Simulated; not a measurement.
# Ag2InSc, a composed functional: a self-consistent calculation at fixed positions

Program: an electronic-structure code (development build), plane waves with its own PAW datasets. The cell is a known structure type with other elements put in, at an estimated volume. It was generated, and needn't be a real material.

## Input

Lengths are in Å, energies in eV and positions fractional. Keys for the starting density, mixing and convergence are left out.

```yaml
crystal:
  lattice:
    - [0.0, 3.336444, 3.336444]
    - [3.336444, 0.0, 3.336444]
    - [3.336444, 3.336444, 0.0]
  atoms:
    - { symbol: Ag, position: [0.25, 0.25, 0.25] }
    - { symbol: Ag, position: [0.75, 0.75, 0.75] }
    - { symbol: In, position: [0.0, 0.0, 0.0] }
    - { symbol: Sc, position: [0.5, 0.5, 0.5] }
kpoints:
  mp_grid: { grid: [5, 5, 5], shift: [0.0, 0.0, 0.0] }
magnetization:
  spin_polarized: false
scf:
  occupations: { method: methfessel_paxton, width: 0.2914 }
  lower_state_search: "off"
hamiltonian:
  pseudopotentials: { kind: paw }
  xc: { exchange: pbe, correlation: lyp }
basis:
  ecutwfc: 420
```

## Result

- Free energy: -22906.7924 eV per cell, -5726.6981 eV per atom (its zero depends on the PAW datasets)
- Energy extrapolated to zero smearing: -22906.7925 eV per cell
- Valence electrons: 62
- k-points at the start of the run: 10
- Spin: not polarised

Electrons near each atom are the smooth valence density's integral over a sphere (radii in Å: Ag 1.40, In 1.40, Sc 1.40). The spheres may overlap, only waves up to 11 Å⁻¹ are summed, and the values aren't ionic charges.

| Atom | Electrons |
|---|---|
| Ag 1 | 18.23 |
| Ag 2 | 18.23 |
| In 3 | 11.61 |
| Sc 4 | 9.57 |

Long-wave Fourier components of the smooth valence density, as its integral over the cell times exp(-iG·r), in electrons:

| h k l | d, Å | Re | Im |
|---|---|---|---|
| 0 0 1 | 3.853 | 1.56 | 0.00 |
| 0 1 0 | 3.853 | 1.56 | 0.00 |
| 1 0 0 | 3.853 | 1.56 | 0.00 |
| 1 1 1 | 3.853 | 1.56 | 0.00 |
| 0 1 1 | 3.336 | -12.0 | 0.00 |
| 1 0 1 | 3.336 | -12.0 | 0.00 |
| 1 1 0 | 3.336 | -12.0 | 0.00 |
| 1 1 2 | 2.359 | 31.2 | 0.00 |
| 1 2 1 | 2.359 | 31.2 | 0.00 |
| 1 -1 0 | 2.359 | 31.2 | 0.00 |
| 2 1 1 | 2.359 | 31.2 | 0.00 |
| 0 1 -1 | 2.359 | 31.2 | 0.00 |
| 1 0 -1 | 2.359 | 31.2 | 0.00 |
| 0 2 1 | 2.012 | 0.62 | 0.00 |

This state isn't known to be the ground state.
